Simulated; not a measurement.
# O2LiCu, HSE06: a self-consistent calculation at fixed positions

Program: an electronic-structure code (development build), plane waves with its own PAW datasets. The cell is a known structure type with other elements put in, at an estimated volume. It was generated, and needn't be a real material.

## Input

Lengths are in Å, energies in eV and positions fractional. Keys for the starting density, mixing and convergence are left out.

```yaml
crystal:
  lattice:
    - [2.907123, 0.0, 0.0]
    - [-1.453561, 2.517643, 0.0]
    - [0.0, -1.678425, 4.820523]
  atoms:
    - { symbol: O, position: [0.2416, 0.4832, 0.7248] }
    - { symbol: O, position: [0.7584, 0.5168, 0.2752] }
    - { symbol: Li, position: [0.0, 0.0, 0.0] }
    - { symbol: Cu, position: [0.5, 0.0, 0.5], spin: 1.0 }
kpoints:
  mp_grid: { grid: [7, 7, 4], shift: [0, 0, 0] }
magnetization:
  spin_polarized: true
scf:
  occupations: { method: fermi_dirac }
hamiltonian:
  pseudopotentials: { kind: paw }
  xc: hse06
basis:
  ecutwfc: 420
```

## Result

- Free energy: -7962.4725 eV per cell, -1990.6181 eV per atom (its zero depends on the PAW datasets)
- Energy extrapolated to zero smearing: -7962.4725 eV per cell
- Valence electrons: 34
- k-points at the start of the run: 60
- Spin: collinear
- Total spin moment of the cell: about 2.0 μB

Electrons near each atom are the smooth valence density's integral over a sphere (radii in Å: O 0.95, Li 1.40, Cu 1.40). The spheres may overlap, only waves up to 11 Å⁻¹ are summed, and the values aren't ionic charges. The spin moments are the program's own, from other spheres that don't overlap.

| Atom | Electrons | Spin moment, μB |
|---|---|---|
| O 1 | 5.68 | 0.46 |
| O 2 | 5.68 | 0.46 |
| Li 3 | 3.23 | 0.01 |
| Cu 4 | 19.21 | 1.08 |

Long-wave Fourier components of the smooth valence density, as its integral over the cell times exp(-iG·r), in electrons:

| h k l | d, Å | Re | Im |
|---|---|---|---|
| 0 0 1 | 4.821 | -16.1 | 0.00 |
| 1 0 0 | 2.480 | -11.0 | 0.00 |
| 0 1 -1 | 2.480 | -11.0 | 0.00 |
| 1 -1 0 | 2.480 | -11.0 | 0.00 |
| 0 0 2 | 2.410 | 7.32 | 0.00 |
| 0 1 0 | 2.378 | 6.97 | 0.00 |
| 1 0 -1 | 2.378 | 6.97 | 0.00 |
| 1 -1 1 | 2.378 | 6.97 | 0.00 |
| 0 1 -2 | 2.066 | 19.3 | 0.00 |
| 1 0 1 | 2.066 | 19.3 | 0.00 |
| 1 -1 -1 | 2.066 | 19.3 | 0.00 |
| 1 0 -2 | 1.899 | -7.96 | 0.00 |
| 0 1 1 | 1.899 | -7.96 | 0.00 |
| 1 -1 2 | 1.899 | -7.96 | 0.00 |

This state isn't known to be the ground state.
